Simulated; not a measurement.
# CdS4Na2Sn, LDA with spin-orbit coupling: a self-consistent calculation at fixed positions

Program: an electronic-structure code (development build), plane waves with its own PAW datasets. The cell is a crystal's, with a point defect. It was generated, and needn't be a real material.

## Input

Lengths are in Å, energies in eV and positions fractional. Keys for the starting density, mixing and convergence are left out.

```yaml
crystal:
  lattice:
    - [4.633175, 4.62859, -0.038072]
    - [4.518117, -4.51523, 0.151611]
    - [4.525451, 0.150909, -4.573884]
  atoms:
    - { symbol: Cd, position: [0.981929, 0.992784, 0.515345] }
    - { symbol: S, position: [0.239944, 0.732399, 0.02869] }
    - { symbol: Na, position: [0.796954, 0.213507, 0.984768] }
    - { symbol: Na, position: [0.547749, 0.458669, 0.48737] }
    - { symbol: S, position: [0.615583, 0.862541, 0.982689] }
    - { symbol: Sn, position: [0.130522, 0.385432, 0.053368] }
    - { symbol: S, position: [0.324992, 0.065443, 0.564457] }
    - { symbol: S, position: [0.913948, 0.661265, 0.457755] }
kpoints:
  mp_grid: { grid: [4, 4, 4], shift: [0.5, 0.5, 0.0] }
magnetization:
  noncollinear: true
  spin_orbit: true
scf:
  occupations: { method: fermi_dirac }
hamiltonian:
  pseudopotentials: { kind: paw_fr }
  xc: lda
basis:
  ecutwfc: 420
```

## Result

- Free energy: -20413.5985 eV per cell, -2551.6998 eV per atom (its zero depends on the PAW datasets)
- Energy extrapolated to zero smearing: -20413.5147 eV per cell
- Valence electrons: 76
- k-points at the start of the run: 32
- Spin: spinor wavefunctions, with every site's spin moment under 0.01 μB

Electrons near each atom are the smooth valence density's integral over a sphere (radii in Å: Cd 1.40, S 1.32, Na 1.40, Sn 1.40). The spheres may overlap, only waves up to 11 Å⁻¹ are summed, and the values aren't ionic charges.

| Atom | Electrons |
|---|---|
| Cd 1 | 19.07 |
| S 2 | 5.35 |
| Na 3 | 8.35 |
| Na 4 | 8.38 |
| S 5 | 5.26 |
| Sn 6 | 12.53 |
| S 7 | 5.16 |
| S 8 | 5.29 |

Long-wave Fourier components of the smooth valence density, as the integral over the cell of the density times exp(-iG·r), in electrons:

| h k l | d, Å | Re | Im |
|---|---|---|---|
| 1 0 1 | 5.377 | -7.37 | -6.84 |
| 0 1 0 | 5.370 | 7.24 | -6.41 |
| 1 0 0 | 5.314 | 18.3 | 0.34 |
| 0 1 1 | 5.145 | -14.6 | 0.24 |
| 0 0 1 | 4.627 | -6.14 | -1.55 |
| 1 1 1 | 4.574 | -18.1 | 2.73 |
| 1 -1 0 | 4.568 | 11.7 | 7.63 |
| 1 -1 1 | 3.320 | -26.5 | 24.2 |
| 1 1 0 | 3.292 | 13.8 | 1.94 |
| 2 0 1 | 3.274 | -31.6 | -12.0 |
| 1 1 2 | 3.214 | 15.5 | 5.89 |
| 0 2 1 | 3.191 | -25.4 | 8.44 |
| 1 -1 -1 | 3.185 | -30.3 | 21.7 |
| 0 1 -1 | 2.828 | -10.0 | -12.2 |

This state isn't known to be the ground state.
